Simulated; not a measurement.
# P2Cu2Hf2, PBE: a self-consistent calculation at fixed positions

Program: an electronic-structure code (development build), plane waves with its own PAW datasets. The cell is strained, with displaced atoms. It was generated, and needn't be a real material.

## Input

Lengths are in Å, energies in eV and positions fractional. Keys for the starting density, mixing and convergence are left out.

```yaml
crystal:
  lattice:
    - [5.565113, 3.178505, -0.006465]
    - [-1.859103, 3.185547, 0.002257]
    - [-0.007072, 0.000144, 6.006059]
  atoms:
    - { symbol: P, position: [0.167886, 0.585061, 0.216872] }
    - { symbol: P, position: [0.665196, 0.001245, 0.230965] }
    - { symbol: Cu, position: [0.176593, 0.548226, 0.63293] }
    - { symbol: Cu, position: [0.704055, 0.939551, 0.672131] }
    - { symbol: Hf, position: [0.023559, 0.000325, 0.029805] }
    - { symbol: Hf, position: [0.486144, 0.499394, 0.006858] }
kpoints:
  mp_grid: { grid: [3, 5, 3], shift: [0.5, 0.5, 0.0] }
magnetization:
  spin_polarized: false
scf:
  occupations: { method: fermi_dirac, width: 0.052 }
  lower_state_search: "off"
hamiltonian:
  pseudopotentials: { kind: paw }
  xc: pbe
basis:
  ecutwfc: 420
```

## Result

- Free energy: -46202.9342 eV per cell, -7700.4890 eV per atom (its zero depends on the PAW datasets)
- Energy extrapolated to zero smearing: -46202.9278 eV per cell
- Valence electrons: 100
- k-points at the start of the run: 23
- Spin: not polarised

Electrons near each atom are the smooth valence density's integral over a sphere (radii in Å: P 1.39, Cu 1.40, Hf 1.40). The spheres may overlap, only waves up to 11 Å⁻¹ are summed, and the values aren't ionic charges.

| Atom | Electrons |
|---|---|
| P 1 | 5.23 |
| P 2 | 4.59 |
| Cu 3 | 18.16 |
| Cu 4 | 18.14 |
| Hf 5 | 24.22 |
| Hf 6 | 23.94 |

Long-wave Fourier components of the smooth valence density, as its integral over the cell times exp(-iG·r), in electrons:

| h k l | d, Å | Re | Im |
|---|---|---|---|
| 1 0 0 | 6.409 | 2.64 | -4.41 |
| 0 0 1 | 6.006 | 26.9 | 15.5 |
| 1 0 -1 | 4.387 | 0.60 | -1.06 |
| 1 0 1 | 4.378 | -6.68 | -4.21 |
| 0 1 0 | 3.688 | -0.03 | 11.9 |
| 1 -1 0 | 3.210 | 23.9 | 27.4 |
| 2 0 0 | 3.204 | 11.3 | -25.9 |
| 1 1 0 | 3.184 | 23.1 | 29.2 |
| 0 1 1 | 3.145 | -4.51 | -6.50 |
| 0 1 -1 | 3.141 | 9.80 | -4.17 |
| 0 0 2 | 3.003 | 20.3 | -35.8 |
| 1 -1 -1 | 2.833 | 56.7 | -6.13 |
| 2 0 -1 | 2.829 | 31.3 | 27.7 |
| 1 -1 1 | 2.828 | 19.8 | -21.8 |

This state isn't known to be the ground state.
